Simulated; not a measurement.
# Sn2As2, HSE06 with spin-orbit coupling: a self-consistent calculation at fixed positions

Program: an electronic-structure code (development build), plane waves with its own PAW datasets. The cell is strained, with displaced atoms. It was generated, and needn't be a real material.

## Input

Lengths are in Å, energies in eV and positions fractional. Keys for the starting density, mixing and convergence are left out.

```yaml
crystal:
  lattice:
    - [-2.924384, 0.002126, 2.777771]
    - [3.007567, -0.052414, 2.860955]
    - [-0.05454, 5.394462, -0.050288]
  atoms:
    - { symbol: Sn, position: [0.976033, 0.988578, 0.997808] }
    - { symbol: Sn, position: [0.489653, 0.505079, 0.489985] }
    - { symbol: As, position: [0.993104, 0.017836, 0.500881] }
    - { symbol: As, position: [0.48921, 0.506506, 0.005632] }
kpoints:
  mp_grid: { grid: [3, 3, 2], shift: [0, 0, 0] }
magnetization:
  noncollinear: true
  spin_orbit: true
scf:
  occupations: { method: cold, width: 0.0342 }
hamiltonian:
  pseudopotentials: { kind: paw_fr }
  xc: hse06
basis:
  ecutwfc: 420
```

## Result

The hybrid ran on the mesh above. Its free energy and density were then corrected to a 5×4×4 mesh, by adding the change that a PBE run showed between the two meshes.

- Free energy: -21765.5098 eV per cell, -5441.3775 eV per atom (its zero depends on the PAW datasets)
- Valence electrons: 58
- k-points at the start of the run: 10
- Spin: spinor wavefunctions, with every site's spin moment under 0.01 μB

Electrons near each atom are the smooth valence density's integral over a sphere (radii in Å: Sn 1.40, As 1.40). The spheres may overlap, only waves up to 11 Å⁻¹ are summed, and the values aren't ionic charges.

| Atom | Electrons |
|---|---|
| Sn 1 | 12.21 |
| Sn 2 | 12.21 |
| As 3 | 14.11 |
| As 4 | 14.13 |

Long-wave Fourier components of the smooth valence density, as its integral over the cell times exp(-iG·r), in electrons:

| h k l | d, Å | Re | Im |
|---|---|---|---|
| 0 0 1 | 5.393 | 0.01 | -0.95 |
| 0 1 0 | 4.144 | -0.09 | 0.21 |
| 1 0 0 | 4.028 | -0.08 | 0.56 |
| 0 1 -1 | 3.329 | -3.83 | 0.88 |
| 0 1 1 | 3.245 | -3.77 | 3.05 |
| 1 0 1 | 3.228 | -4.05 | 1.77 |
| 1 0 -1 | 3.227 | -3.89 | -0.41 |
| 1 -1 0 | 2.965 | 35.7 | 4.04 |
| 1 1 0 | 2.818 | 34.4 | 1.53 |
| 0 0 2 | 2.696 | 33.3 | 0.35 |
| 1 -1 1 | 2.619 | 0.14 | -1.18 |
| 1 -1 -1 | 2.578 | 0.01 | 0.08 |
| 1 1 -1 | 2.516 | -0.14 | 2.74 |
| 1 1 1 | 2.480 | -0.13 | 1.49 |

This state isn't known to be the ground state.
